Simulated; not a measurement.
# F10Sb2, r2SCAN: a self-consistent calculation at fixed positions

Program: an electronic-structure code (development build), plane waves with its own PAW datasets. The cell is a known structure type with other elements put in, at an estimated volume. It was generated, and needn't be a real material. It carries a charge of -1 e.

## Input

Lengths are in Å, energies in eV and positions fractional. Keys for the starting density, mixing and convergence are left out.

```yaml
crystal:
  lattice:
    - [2.984555, 5.169398, 0.0]
    - [-2.984555, 5.169398, 0.0]
    - [0.0, 0.0, 6.634183]
  atoms:
    - { symbol: F, position: [0.3333, 0.3334, 0.9853] }
    - { symbol: F, position: [0.6666, 0.6667, 0.4853] }
    - { symbol: F, position: [0.3333, 0.3334, 0.5147] }
    - { symbol: F, position: [0.6667, 0.6667, 0.0147] }
    - { symbol: F, position: [0.1681, 0.1681, 0.25] }
    - { symbol: F, position: [0.8319, 0.3362, 0.75] }
    - { symbol: F, position: [0.6638, 0.1681, 0.25] }
    - { symbol: F, position: [0.8319, 0.8319, 0.75] }
    - { symbol: F, position: [0.1681, 0.6638, 0.25] }
    - { symbol: F, position: [0.3362, 0.8319, 0.75] }
    - { symbol: Sb, position: [0.3333, 0.3334, 0.25] }
    - { symbol: Sb, position: [0.6666, 0.6667, 0.75] }
kpoints:
  mp_grid: { grid: [4, 4, 3], shift: [0.0, 0.0, 0.0] }
magnetization:
  spin_polarized: false
scf:
  occupations: { method: fermi_dirac, width: 0.0629 }
  lower_state_search: "off"
hamiltonian:
  pseudopotentials: { kind: paw }
  xc: r2scan
total_charge: -1
basis:
  ecutwfc: 500
```

## Result

- Free energy: -21085.5000 eV per cell, -1757.1250 eV per atom (its zero depends on the PAW datasets)
- Energy extrapolated to zero smearing: -21085.4888 eV per cell
- Valence electrons: 101
- k-points at the start of the run: 26
- Spin: not polarised

Electrons near each atom are the smooth valence density's integral over a sphere (radii in Å: F 0.96, Sb 1.40). The spheres may overlap, only waves up to 11 Å⁻¹ are summed, and the values aren't ionic charges.

| Atom | Electrons |
|---|---|
| F 1 | 6.88 |
| F 2 | 6.88 |
| F 3 | 6.88 |
| F 4 | 6.88 |
| F 5 | 6.90 |
| F 6 | 6.90 |
| F 7 | 6.90 |
| F 8 | 6.90 |
| F 9 | 6.90 |
| F 10 | 6.90 |
| Sb 11 | 16.37 |
| Sb 12 | 16.37 |

Long-wave Fourier components of the smooth valence density, as the integral over the cell of the density times exp(-iG·r), in electrons:

| h k l | d, Å | Re | Im |
|---|---|---|---|
| 0 1 0 | 5.169 | -18.6 | 0.01 |
| 1 0 0 | 5.169 | -18.6 | -0.01 |
| 1 1 0 | 5.169 | -18.6 | 0.00 |
| 0 1 1 | 4.078 | -27.2 | 0.00 |
| 0 1 -1 | 4.078 | 27.2 | 0.00 |
| 1 0 1 | 4.078 | -27.2 | 0.00 |
| 1 0 -1 | 4.078 | 27.2 | 0.01 |
| 1 1 1 | 4.078 | 27.2 | 0.00 |
| 1 1 -1 | 4.078 | -27.2 | 0.00 |
| 0 0 2 | 3.317 | -30.4 | 0.00 |
| 1 -1 0 | 2.985 | 28.4 | 0.02 |
| 1 2 0 | 2.985 | 28.4 | -0.02 |
| 2 1 0 | 2.985 | 28.4 | 0.01 |
| 0 1 2 | 2.792 | -7.05 | 0.00 |

This state isn't known to be the ground state.
